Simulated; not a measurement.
# Pb2O7N2F2, a composed functional: a self-consistent calculation at fixed positions

Program: an electronic-structure code (development build), plane waves with its own PAW datasets. The cell matches entry 7120415 of the Crystallography Open Database, at 0.993 times its volume per atom.

## Input

Lengths are in Å, energies in eV and positions fractional. Keys for the starting density, mixing and convergence are left out.

```yaml
crystal:
  lattice:
    - [-5.15537, 0.0, 0.0]
    - [0.0, 0.0, 4.893731]
    - [0.0, 7.506527, 2.446865]
  atoms:
    - { symbol: Pb, position: [0.0, 0.11948, 0.75804] }
    - { symbol: Pb, position: [0.0, 0.87752, 0.24196] }
    - { symbol: O, position: [0.5, 0.2883, 0.7654] }
    - { symbol: O, position: [0.5, 0.0537, 0.2346] }
    - { symbol: O, position: [0.2881, 0.6774, 0.6252] }
    - { symbol: O, position: [0.7119, 0.3026, 0.3748] }
    - { symbol: O, position: [0.7119, 0.6774, 0.6252] }
    - { symbol: O, position: [0.2881, 0.3026, 0.3748] }
    - { symbol: "N", position: [0.5, 0.5503, 0.6754] }
    - { symbol: "N", position: [0.5, 0.2257, 0.3246] }
    - { symbol: F, position: [0.746, 0.768, 0.0] }
    - { symbol: F, position: [0.254, 0.768, 0.0] }
    - { symbol: O, position: [0.0, 0.282, 0.0] }
kpoints:
  mp_grid: { grid: [4, 4, 3], shift: [0.0, 0.0, 0.0] }
magnetization:
  spin_polarized: false
scf:
  occupations: { method: tetrahedron }
  lower_state_search: "off"
hamiltonian:
  pseudopotentials: { kind: paw }
  xc: { exchange: rpw86, correlation: none }
basis:
  ecutwfc: 420
```

## Result

- Free energy: -30028.9497 eV per cell, -2309.9192 eV per atom (its zero depends on the PAW datasets)
- Valence electrons: 94
- k-points at the start of the run: 21
- Spin: not polarised

Electrons near each atom are the smooth valence density's integral over a sphere (radii in Å: Pb 1.40, O 0.95, N 1.02, F 0.96). The spheres may overlap, only waves up to 11 Å⁻¹ are summed, and the values aren't ionic charges.

| Atom | Electrons |
|---|---|
| Pb 1 | 11.72 |
| Pb 2 | 11.72 |
| O 3 | 5.92 |
| O 4 | 5.92 |
| O 5 | 5.92 |
| O 6 | 5.92 |
| O 7 | 5.92 |
| O 8 | 5.92 |
| N 9 | 6.64 |
| N 10 | 6.64 |
| F 11 | 6.55 |
| F 12 | 6.55 |
| O 13 | 5.35 |

Long-wave Fourier components of the smooth valence density, as its integral over the cell times exp(-iG·r), in electrons:

| h k l | d, Å | Re | Im |
|---|---|---|---|
| 0 0 1 | 7.506 | 1.51 | 0.00 |
| 1 0 0 | 5.155 | 2.59 | 0.00 |
| 0 1 0 | 4.653 | 7.67 | -2.36 |
| 0 1 1 | 4.653 | 7.67 | -2.36 |
| 1 0 1 | 4.250 | 11.5 | 0.00 |
| 1 0 -1 | 4.250 | 11.5 | 0.00 |
| 0 0 2 | 3.753 | -14.4 | 0.00 |
| 0 1 2 | 3.499 | 9.08 | 17.1 |
| 0 1 -1 | 3.499 | 9.08 | 17.1 |
| 1 1 0 | 3.454 | 12.0 | 3.62 |
| 1 1 1 | 3.454 | 12.0 | 3.62 |
| 1 -1 0 | 3.454 | 12.0 | -3.62 |
| 1 -1 -1 | 3.454 | 12.0 | -3.62 |
| 1 0 2 | 3.034 | 1.23 | 0.00 |

This state isn't known to be the ground state.
